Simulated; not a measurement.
# Na2F2Hg, PBE with spin-orbit coupling: a self-consistent calculation at fixed positions

Program: an electronic-structure code (development build), plane waves with its own PAW datasets. The cell is a known structure type with other elements put in, at an estimated volume. It was generated, and needn't be a real material.

## Input

Lengths are in Å, energies in eV and positions fractional. Keys for the starting density, mixing and convergence are left out.

```yaml
crystal:
  lattice:
    - [0.0, 3.532362, 0.0]
    - [3.532362, 0.0, 0.0]
    - [1.766181, 1.766181, -6.882569]
  atoms:
    - { symbol: Na, position: [0.325, 0.325, 0.35] }
    - { symbol: Na, position: [0.675, 0.675, 0.65] }
    - { symbol: F, position: [0.148, 0.148, 0.704] }
    - { symbol: F, position: [0.852, 0.852, 0.296] }
    - { symbol: Hg, position: [0.0, 0.0, 0.0] }
kpoints:
  mp_grid: { grid: [5, 5, 3], shift: [0.5, 0.5, 0.5] }
magnetization:
  noncollinear: true
  spin_orbit: true
scf:
  occupations: { method: fermi_dirac, width: 0.0288 }
hamiltonian:
  pseudopotentials: { kind: paw_fr }
  xc: pbe
basis:
  ecutwfc: 420
```

## Result

- Free energy: -18444.9208 eV per cell, -3688.9842 eV per atom (its zero depends on the PAW datasets)
- Energy extrapolated to zero smearing: -18444.9202 eV per cell
- Valence electrons: 52
- k-points at the start of the run: 24
- Spin: spinor wavefunctions, with every site's spin moment under 0.01 μB

Electrons near each atom are the smooth valence density's integral over a sphere (radii in Å: Na 1.40, F 0.96, Hg 1.40). The spheres may overlap, only waves up to 11 Å⁻¹ are summed, and the values aren't ionic charges.

| Atom | Electrons |
|---|---|
| Na 1 | 8.26 |
| Na 2 | 8.26 |
| F 3 | 6.73 |
| F 4 | 6.73 |
| Hg 5 | 18.74 |

Long-wave Fourier components of the smooth valence density, as its integral over the cell times exp(-iG·r), in electrons:

| h k l | d, Å | Re | Im |
|---|---|---|---|
| 0 0 1 | 6.883 | 4.67 | 0.00 |
| 0 0 2 | 3.441 | -0.15 | 0.00 |
| 0 1 0 | 3.421 | 14.4 | 0.00 |
| 0 1 1 | 3.421 | 14.4 | 0.00 |
| 1 0 0 | 3.421 | 14.4 | 0.00 |
| 1 0 1 | 3.421 | 14.4 | 0.00 |
| 0 1 2 | 2.799 | 14.5 | 0.00 |
| 0 1 -1 | 2.799 | 14.5 | 0.00 |
| 1 0 2 | 2.799 | 14.5 | 0.00 |
| 1 0 -1 | 2.799 | 14.5 | 0.00 |
| 1 1 1 | 2.498 | 32.5 | 0.00 |
| 1 -1 0 | 2.498 | 32.5 | 0.00 |
| 1 1 0 | 2.348 | 0.05 | 0.00 |
| 1 1 2 | 2.348 | 0.05 | 0.00 |

This state isn't known to be the ground state.
